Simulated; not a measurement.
# Cl4Bi2Ag2S2, r2SCAN: a self-consistent calculation at fixed positions

Program: an electronic-structure code (development build), plane waves with its own PAW datasets. The cell is strained, with displaced atoms. It was generated, and needn't be a real material.

## Input

Lengths are in Å, energies in eV and positions fractional. Keys for the starting density, mixing and convergence are left out.

```yaml
crystal:
  lattice:
    - [4.003423, -0.011546, 0.011319]
    - [2.021646, -6.838618, -0.008799]
    - [-0.025152, -0.018609, -8.805176]
  atoms:
    - { symbol: Cl, position: [0.346412, 0.314775, 0.445486] }
    - { symbol: Cl, position: [0.653194, 0.683556, 0.938586] }
    - { symbol: Cl, position: [0.658418, 0.693862, 0.559462] }
    - { symbol: Cl, position: [0.339649, 0.31782, 0.066519] }
    - { symbol: Bi, position: [0.278019, 0.409274, 0.755654] }
    - { symbol: Bi, position: [0.70435, 0.586958, 0.246106] }
    - { symbol: Ag, position: [0.987077, 0.001826, 0.498847] }
    - { symbol: Ag, position: [0.99265, 0.993735, 0.006719] }
    - { symbol: S, position: [0.925364, 0.16495, 0.748626] }
    - { symbol: S, position: [0.076776, 0.836513, 0.246845] }
kpoints:
  mp_grid: { grid: [5, 3, 2], shift: [0.5, 0.5, 0.5] }
magnetization:
  spin_polarized: false
scf:
  occupations: { method: gaussian, width: 0.2151 }
  lower_state_search: "off"
hamiltonian:
  pseudopotentials: { kind: paw }
  xc: r2scan
basis:
  ecutwfc: 500
```

## Result

- Free energy: -46183.1951 eV per cell, -4618.3195 eV per atom (its zero depends on the PAW datasets)
- Energy extrapolated to zero smearing: -46183.1951 eV per cell
- Valence electrons: 108
- k-points at the start of the run: 15
- Spin: not polarised

Electrons near each atom are the smooth valence density's integral over a sphere (radii in Å: Cl 1.28, Bi 1.40, Ag 1.40, S 1.32). The spheres may overlap, only waves up to 11 Å⁻¹ are summed, and the values aren't ionic charges.

| Atom | Electrons |
|---|---|
| Cl 1 | 6.20 |
| Cl 2 | 6.21 |
| Cl 3 | 6.20 |
| Cl 4 | 6.21 |
| Bi 5 | 12.58 |
| Bi 6 | 12.56 |
| Ag 7 | 17.97 |
| Ag 8 | 18.00 |
| S 9 | 5.41 |
| S 10 | 5.44 |

Long-wave Fourier components of the smooth valence density, as its integral over the cell times exp(-iG·r), in electrons:

| h k l | d, Å | Re | Im |
|---|---|---|---|
| 0 0 1 | 8.805 | 0.62 | -0.89 |
| 0 1 0 | 6.833 | 8.71 | 0.36 |
| 0 1 1 | 5.409 | 11.7 | 0.32 |
| 0 1 -1 | 5.387 | -13.5 | 1.49 |
| 0 0 2 | 4.402 | 16.5 | -1.57 |
| 1 1 0 | 3.848 | 19.1 | 1.90 |
| 1 0 0 | 3.836 | 21.0 | 1.52 |
| 0 1 2 | 3.708 | 36.3 | -0.55 |
| 0 1 -2 | 3.694 | 35.6 | 1.95 |
| 1 1 -1 | 3.531 | 8.36 | 1.93 |
| 1 0 -1 | 3.525 | -9.23 | -0.99 |
| 1 1 1 | 3.520 | -8.05 | -1.91 |
| 1 0 1 | 3.508 | 9.30 | -0.46 |
| 0 2 0 | 3.416 | 20.7 | 1.35 |

This state isn't known to be the ground state.
